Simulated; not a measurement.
# Au2O2Hg6, PBE: a self-consistent calculation at fixed positions

Program: an electronic-structure code (development build), plane waves with its own PAW datasets. The cell is disordered. It was generated, and needn't be a real material.

## Input

Lengths are in Å, energies in eV and positions fractional. Keys for the starting density, mixing and convergence are left out.

```yaml
crystal:
  lattice:
    - [6.968187, -0.949415, -0.648112]
    - [-0.59206, 5.755947, 0.058447]
    - [-0.924079, 0.482463, 6.757542]
  atoms:
    - { symbol: Au, position: [0.857919, 0.634228, 0.465916] }
    - { symbol: Au, position: [0.709163, 0.683436, 0.986209] }
    - { symbol: O, position: [0.979217, 0.097192, 0.2047] }
    - { symbol: O, position: [0.546551, 0.380244, 0.682227] }
    - { symbol: Hg, position: [0.143641, 0.155969, 0.595531] }
    - { symbol: Hg, position: [0.035956, 0.431135, 0.913735] }
    - { symbol: Hg, position: [0.325413, 0.705106, 0.640198] }
    - { symbol: Hg, position: [0.675291, 0.077962, 0.499542] }
    - { symbol: Hg, position: [0.53362, 0.126235, 0.027425] }
    - { symbol: Hg, position: [0.393404, 0.442526, 0.289305] }
kpoints:
  mp_grid: { grid: [3, 3, 3], shift: [0.5, 0.5, 0.0] }
magnetization:
  spin_polarized: false
scf:
  occupations: { method: cold, width: 0.2928 }
  lower_state_search: "off"
hamiltonian:
  pseudopotentials: { kind: paw }
  xc: pbe
basis:
  ecutwfc: 420
```

## Result

- Free energy: -110305.1440 eV per cell, -11030.5144 eV per atom (its zero depends on the PAW datasets)
- Energy extrapolated to zero smearing: -110305.1552 eV per cell
- Valence electrons: 170
- k-points at the start of the run: 14
- Spin: not polarised

Electrons near each atom are the smooth valence density's integral over a sphere (radii in Å: Au 1.40, O 0.95, Hg 1.40). The spheres may overlap, only waves up to 11 Å⁻¹ are summed, and the values aren't ionic charges.

| Atom | Electrons |
|---|---|
| Au 1 | 17.53 |
| Au 2 | 17.51 |
| O 3 | 5.26 |
| O 4 | 5.32 |
| Hg 5 | 18.40 |
| Hg 6 | 18.39 |
| Hg 7 | 18.43 |
| Hg 8 | 18.41 |
| Hg 9 | 18.40 |
| Hg 10 | 18.42 |

Long-wave Fourier components of the smooth valence density, as its integral over the cell times exp(-iG·r), in electrons:

| h k l | d, Å | Re | Im |
|---|---|---|---|
| 1 0 0 | 6.698 | -12.7 | 6.78 |
| 0 0 1 | 6.643 | -15.9 | 10.2 |
| 0 1 0 | 5.619 | -16.6 | -11.3 |
| 1 0 -1 | 5.335 | -17.4 | -0.56 |
| 1 -1 0 | 4.866 | 4.63 | 9.03 |
| 0 1 1 | 4.380 | -16.3 | -3.09 |
| 1 -1 -1 | 4.349 | -1.61 | 15.7 |
| 1 0 1 | 4.273 | 6.43 | 20.5 |
| 0 1 -1 | 4.205 | -2.89 | -3.77 |
| 1 1 0 | 3.902 | -20.6 | 10.5 |
| 1 -1 1 | 3.605 | -12.3 | -20.5 |
| 1 1 -1 | 3.519 | -45.6 | -1.24 |
| 2 0 0 | 3.349 | 3.32 | -6.67 |
| 0 0 2 | 3.321 | 39.8 | -10.8 |

This state isn't known to be the ground state.
